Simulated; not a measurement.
# Ce2Zn4Mg2, PBE +U: a self-consistent calculation at fixed positions

Program: an electronic-structure code (development build), plane waves with its own PAW datasets. The cell is strained, with displaced atoms. It was generated, and needn't be a real material.

## Input

Lengths are in Å, energies in eV and positions fractional. Keys for the starting density, mixing and convergence are left out.

```yaml
crystal:
  lattice:
    - [-3.42473, -0.070562, 3.632742]
    - [3.418717, 0.019532, 3.626729]
    - [0.090094, 7.162034, -0.05103]
  atoms:
    - { symbol: Ce, position: [0.011353, 0.997697, 0.991002] }
    - { symbol: Ce, position: [0.490731, 0.506445, 0.505924] }
    - { symbol: Zn, position: [0.010032, 0.486569, 0.254564] }
    - { symbol: Zn, position: [0.509689, 0.998661, 0.747212] }
    - { symbol: Zn, position: [0.005883, 0.495025, 0.750971] }
    - { symbol: Zn, position: [0.494225, 0.008238, 0.242446] }
    - { symbol: Mg, position: [0.006276, 0.014833, 0.50714] }
    - { symbol: Mg, position: [0.482123, 0.496391, 0.008983] }
kpoints:
  mp_grid: { grid: [4, 4, 3], shift: [0.5, 0.0, 0.0] }
magnetization:
  spin_polarized: true
scf:
  occupations: { method: fermi_dirac }
hamiltonian:
  pseudopotentials: { kind: paw }
  xc: pbe
  hubbard:
    projectors: all-electron-ortho-atomic
    sites: [{ species: Ce, l: f, u_eff: 6.08 }]
basis:
  ecutwfc: 420
```

## Result

- Free energy: -30275.7979 eV per cell, -3784.4747 eV per atom (its zero depends on the PAW datasets)
- Energy extrapolated to zero smearing: -30275.7327 eV per cell
- Valence electrons: 92
- k-points at the start of the run: 24
- Spin: collinear
- Total spin moment of the cell: about 2.2 μB

Electrons near each atom are the smooth valence density's integral over a sphere (radii in Å: Ce 1.40, Zn 1.40, Mg 1.40). The spheres may overlap, only waves up to 11 Å⁻¹ are summed, and the values aren't ionic charges. The spin moments are the program's own, from other spheres that don't overlap.

| Atom | Electrons | Spin moment, μB |
|---|---|---|
| Ce 1 | 9.38 | 0.98 |
| Ce 2 | 9.38 | 0.98 |
| Zn 3 | 11.15 | 0.01 |
| Zn 4 | 11.18 | 0.01 |
| Zn 5 | 11.18 | 0.01 |
| Zn 6 | 11.15 | 0.01 |
| Mg 7 | 8.90 | 0.00 |
| Mg 8 | 8.89 | 0.00 |

Long-wave Fourier components of the smooth valence density, as its integral over the cell times exp(-iG·r), in electrons:

| h k l | d, Å | Re | Im |
|---|---|---|---|
| 0 0 1 | 7.160 | 0.07 | 0.85 |
| 1 0 0 | 4.982 | 0.04 | -3.15 |
| 0 1 0 | 4.975 | 0.00 | -2.19 |
| 1 0 -1 | 4.145 | -1.48 | -1.66 |
| 0 1 1 | 4.103 | -2.81 | 1.32 |
| 0 1 -1 | 4.069 | -0.71 | -0.55 |
| 1 0 1 | 4.036 | -4.12 | 0.28 |
| 1 1 0 | 3.630 | -9.92 | 0.27 |
| 0 0 2 | 3.580 | -9.92 | -1.88 |
| 1 -1 0 | 3.421 | -10.0 | 2.93 |
| 1 1 -1 | 3.256 | 0.37 | 1.17 |
| 1 1 1 | 3.219 | -0.53 | 1.97 |
| 1 -1 -1 | 3.118 | 0.57 | -0.98 |
| 1 -1 1 | 3.056 | -0.73 | -0.42 |

This state isn't known to be the ground state. An open f shell has many self-consistent states, and a run often ends in a higher one.
